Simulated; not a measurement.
# I6Y2, PBE: a self-consistent calculation at fixed positions

Program: an electronic-structure code (development build), plane waves with its own PAW datasets. The cell is strained, with displaced atoms. It was generated, and needn't be a real material.

## Input

Lengths are in Å, energies in eV and positions fractional. Keys for the starting density, mixing and convergence are left out.

```yaml
crystal:
  lattice:
    - [7.552976, -0.030729, -0.023948]
    - [-3.8031, 6.484838, 0.023384]
    - [-3.807622, 2.184105, 7.012062]
  atoms:
    - { symbol: I, position: [0.055912, 0.570994, 0.235456] }
    - { symbol: I, position: [0.403089, 0.232212, 0.241498] }
    - { symbol: I, position: [0.744684, 0.916752, 0.238349] }
    - { symbol: I, position: [0.97913, 0.358878, 0.812442] }
    - { symbol: I, position: [0.541663, 0.753817, 0.724065] }
    - { symbol: I, position: [0.204175, 0.060347, 0.720274] }
    - { symbol: "Y", position: [0.14002, 0.804405, 0.529395] }
    - { symbol: "Y", position: [0.860702, 0.158885, 0.517338] }
kpoints:
  mp_grid: { grid: [3, 3, 3], shift: [0.0, 0.0, 0.5] }
magnetization:
  spin_polarized: false
scf:
  occupations: { method: fermi_dirac }
  lower_state_search: "off"
hamiltonian:
  pseudopotentials: { kind: paw }
  xc: pbe
basis:
  ecutwfc: 420
```

## Result

- Free energy: -52784.8869 eV per cell, -6598.1109 eV per atom (its zero depends on the PAW datasets)
- Energy extrapolated to zero smearing: -52784.8868 eV per cell
- Valence electrons: 124
- k-points at the start of the run: 14
- Spin: not polarised

Electrons near each atom are the smooth valence density's integral over a sphere (radii in Å: I 1.40, Y 1.40). The spheres may overlap, only waves up to 11 Å⁻¹ are summed, and the values aren't ionic charges.

| Atom | Electrons |
|---|---|
| I 1 | 15.11 |
| I 2 | 15.09 |
| I 3 | 15.11 |
| I 4 | 15.13 |
| I 5 | 15.17 |
| I 6 | 15.28 |
| Y 7 | 8.82 |
| Y 8 | 8.86 |

Long-wave Fourier components of the smooth valence density, as the integral over the cell of the density times exp(-iG·r), in electrons:

| h k l | d, Å | Re | Im |
|---|---|---|---|
| 0 0 1 | 6.996 | -14.2 | 0.93 |
| 1 -1 -1 | 6.262 | 13.3 | 0.87 |
| 1 0 0 | 6.202 | 16.9 | -7.18 |
| 0 1 0 | 6.176 | 13.4 | -2.24 |
| 1 -1 0 | 5.536 | -5.58 | 12.0 |
| 1 0 -1 | 5.535 | -12.7 | -1.03 |
| 0 1 1 | 5.516 | -13.7 | -1.09 |
| 1 -1 -2 | 4.109 | -1.98 | 1.30 |
| 1 0 1 | 4.075 | 6.37 | 5.84 |
| 0 1 -1 | 4.068 | -11.2 | -9.46 |
| 2 -1 -1 | 3.776 | -18.9 | -4.19 |
| 1 -2 -1 | 3.759 | -25.4 | 7.62 |
| 1 1 0 | 3.732 | -20.7 | -4.50 |
| 1 0 -2 | 3.532 | 10.5 | -1.60 |

This state isn't known to be the ground state.
